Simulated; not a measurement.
# Cu2Cr4O8, PBEsol +U: a self-consistent calculation at fixed positions

Program: an electronic-structure code (development build), plane waves with its own PAW datasets. The cell matches entry 2006190 of the Crystallography Open Database, at 0.999 times its volume per atom.

## Input

Lengths are in Å, energies in eV and positions fractional. Keys for the starting density, mixing and convergence are left out.

```yaml
crystal:
  lattice:
    - [-3.01582428, 3.01582428, 3.89281784]
    - [3.01582428, -3.01582428, 3.89281784]
    - [3.01582428, 3.01582428, -3.89281784]
  atoms:
    - { symbol: Cu, position: [0.125, 0.875, 0.25] }
    - { symbol: Cu, position: [0.875, 0.125, 0.75] }
    - { symbol: Cr, position: [0.0, 0.5, 0.5] }
    - { symbol: Cr, position: [0.5, 0.5, 0.5] }
    - { symbol: Cr, position: [0.5, 0.5, 0.0] }
    - { symbol: Cr, position: [0.5, 0.0, 0.0] }
    - { symbol: O, position: [0.7152, 0.248, 0.4672] }
    - { symbol: O, position: [0.248, 0.2808, 0.5328] }
    - { symbol: O, position: [0.2808, 0.248, 0.0328] }
    - { symbol: O, position: [0.248, 0.7152, 0.9672] }
    - { symbol: O, position: [0.2848, 0.752, 0.5328] }
    - { symbol: O, position: [0.752, 0.2848, 0.0328] }
    - { symbol: O, position: [0.7192, 0.752, 0.9672] }
    - { symbol: O, position: [0.752, 0.7192, 0.4672] }
kpoints:
  mp_grid: { grid: [4, 4, 4], shift: [0.0, 0.0, 0.0] }
magnetization:
  spin_polarized: false
scf:
  occupations: { method: cold, width: 0.0143 }
  lower_state_search: "off"
hamiltonian:
  pseudopotentials: { kind: paw }
  xc: pbesol
  hubbard:
    projectors: all-electron-ortho-atomic
    sites:
      - { species: Cr, l: d, u_eff: 3.22 }
      - { species: Cu, l: d, u_eff: 5.47 }
basis:
  ecutwfc: 420
```

## Result

- Free energy: -31043.6620 eV per cell, -2217.4044 eV per atom (its zero depends on the PAW datasets)
- Energy extrapolated to zero smearing: -31043.6621 eV per cell
- Valence electrons: 142
- k-points at the start of the run: 13
- Spin: not polarised

Electrons near each atom are the smooth valence density's integral over a sphere (radii in Å: Cu 1.40, Cr 1.40, O 0.95). The spheres may overlap, only waves up to 11 Å⁻¹ are summed, and the values aren't ionic charges.

| Atom | Electrons |
|---|---|
| Cu 1 | 19.11 |
| Cu 2 | 19.11 |
| Cr 3 | 14.14 |
| Cr 4 | 14.14 |
| Cr 5 | 14.14 |
| Cr 6 | 14.14 |
| O 7 | 5.69 |
| O 8 | 5.69 |
| O 9 | 5.69 |
| O 10 | 5.69 |
| O 11 | 5.69 |
| O 12 | 5.69 |
| O 13 | 5.69 |
| O 14 | 5.69 |

Eigenvalues of the Hubbard occupation matrices (for one spin):

- Cu 1 3d: 0.93 0.97 0.97 0.99 0.99
- Cu 2 3d: 0.93 0.97 0.97 0.99 0.99
- Cr 3 3d: 0.26 0.27 0.38 0.43 0.91
- Cr 4 3d: 0.26 0.27 0.38 0.43 0.91
- Cr 5 3d: 0.26 0.27 0.38 0.43 0.91
- Cr 6 3d: 0.26 0.27 0.38 0.43 0.91

Long-wave Fourier components of the smooth valence density, as its integral over the cell times exp(-iG·r), in electrons:

| h k l | d, Å | Re | Im |
|---|---|---|---|
| 0 1 0 | 4.768 | -3.32 | 0.00 |
| 0 1 -1 | 4.768 | 3.32 | 0.00 |
| 1 0 0 | 4.768 | -3.32 | 0.00 |
| 1 0 -1 | 4.768 | -3.32 | 0.00 |
| 1 -1 1 | 3.016 | -30.7 | 0.00 |
| 1 -1 -1 | 3.016 | 30.7 | 0.00 |
| 0 2 -1 | 2.875 | -28.7 | 0.00 |
| 1 1 0 | 2.875 | 28.7 | 0.00 |
| 1 1 -2 | 2.875 | -28.7 | 0.00 |
| 2 0 -1 | 2.875 | 28.7 | 0.00 |
| 0 1 1 | 2.549 | 32.0 | 0.00 |
| 0 1 -2 | 2.549 | -32.0 | 0.00 |
| 1 0 1 | 2.549 | -32.0 | 0.00 |
| 1 0 -2 | 2.549 | -32.0 | 0.00 |

This state isn't known to be the ground state.
